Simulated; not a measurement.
# Cl12Dy4, a composed functional: a self-consistent calculation at fixed positions

Program: an electronic-structure code (development build), plane waves with its own PAW datasets. The cell is a slab in vacuum. It was generated, and needn't be a real material.

## Input

Lengths are in Å, energies in eV and positions fractional. Keys for the starting density, mixing and convergence are left out.

```yaml
crystal:
  lattice:
    - [6.084787, 0.0, 0.0]
    - [1.580123, -9.065102, 0.0]
    - [0.0, 0.0, 22.88719661]
  atoms:
    - { symbol: Cl, position: [0.943569, 0.374625, 0.47617514] }
    - { symbol: Cl, position: [0.107175, 0.525146, 0.6153255] }
    - { symbol: Cl, position: [0.200671, 0.774307, 0.38207748] }
    - { symbol: Cl, position: [0.337558, 0.929223, 0.5229472] }
    - { symbol: Cl, position: [0.709506, 0.584334, 0.37138668] }
    - { symbol: Cl, position: [0.868661, 0.718364, 0.51304077] }
    - { symbol: Cl, position: [0.342158, 0.104928, 0.39913023] }
    - { symbol: Cl, position: [0.498406, 0.258183, 0.54216576] }
    - { symbol: Cl, position: [0.430689, 0.56574, 0.48868621] }
    - { symbol: Cl, position: [0.585573, 0.713943, 0.62861332] }
    - { symbol: Cl, position: [0.813985, 0.039476, 0.4625639] }
    - { symbol: Cl, position: [0.959819, 0.197933, 0.60115173] }
    - { symbol: Dy, position: [0.587454, 0.326785, 0.42924068] }
    - { symbol: Dy, position: [0.740786, 0.461885, 0.56910974] }
    - { symbol: Dy, position: [0.561755, 0.822383, 0.43138575] }
    - { symbol: Dy, position: [0.718409, 0.968822, 0.57173027] }
kpoints:
  mp_grid: { grid: [3, 2, 1], shift: [0.0, 0.0, 0.0] }
magnetization:
  spin_polarized: false
scf:
  occupations: { method: fermi_dirac }
  lower_state_search: "off"
hamiltonian:
  pseudopotentials: { kind: paw }
  xc: { exchange: { rpbe: 0.15, slater: 0.85 }, correlation: pbe }
efield:
  axis: 3
  dipole_correction: true
  amplitude: 0.103
basis:
  ecutwfc: 420
```

## Result

- Free energy: -53866.8538 eV per cell, -3366.6784 eV per atom (its zero depends on the PAW datasets)
- Energy extrapolated to zero smearing: -53865.1451 eV per cell
- Valence electrons: 164
- k-points at the start of the run: 4
- Spin: not polarised

Electrons near each atom are the smooth valence density's integral over a sphere (radii in Å: Cl 1.28, Dy 1.40). The spheres may overlap, only waves up to 11 Å⁻¹ are summed, and the values aren't ionic charges.

| Atom | Electrons |
|---|---|
| Cl 1 | 6.23 |
| Cl 2 | 6.08 |
| Cl 3 | 6.11 |
| Cl 4 | 6.18 |
| Cl 5 | 6.16 |
| Cl 6 | 6.18 |
| Cl 7 | 6.14 |
| Cl 8 | 6.20 |
| Cl 9 | 6.20 |
| Cl 10 | 6.13 |
| Cl 11 | 6.18 |
| Cl 12 | 6.16 |
| Dy 13 | 17.81 |
| Dy 14 | 17.89 |
| Dy 15 | 17.84 |
| Dy 16 | 17.76 |

Long-wave Fourier components of the smooth valence density, as the integral over the cell of the density times exp(-iG·r), in electrons:

| h k l | d, Å | Re | Im |
|---|---|---|---|
| 0 0 1 | 22.887 | -143 | 0.28 |
| 0 0 2 | 11.444 | 91.2 | -0.58 |
| 0 1 0 | 9.065 | -5.70 | 5.68 |
| 0 1 1 | 8.428 | 6.56 | -5.92 |
| 0 1 -1 | 8.428 | 0.73 | -0.04 |
| 0 0 3 | 7.629 | -30.0 | 0.80 |
| 0 1 2 | 7.106 | -3.75 | 1.78 |
| 0 1 -2 | 7.106 | 5.28 | -7.22 |
| 1 0 0 | 5.994 | -34.9 | 49.4 |
| 0 1 3 | 5.837 | 0.33 | 2.32 |
| 0 1 -3 | 5.837 | -8.00 | 10.2 |
| 1 0 1 | 5.799 | 22.0 | -31.7 |
| 1 0 -1 | 5.799 | 40.8 | -57.5 |
| 0 0 4 | 5.722 | -18.0 | -0.75 |

This state isn't known to be the ground state. Spin polarisation was switched off, and a magnetic state may lie much lower.
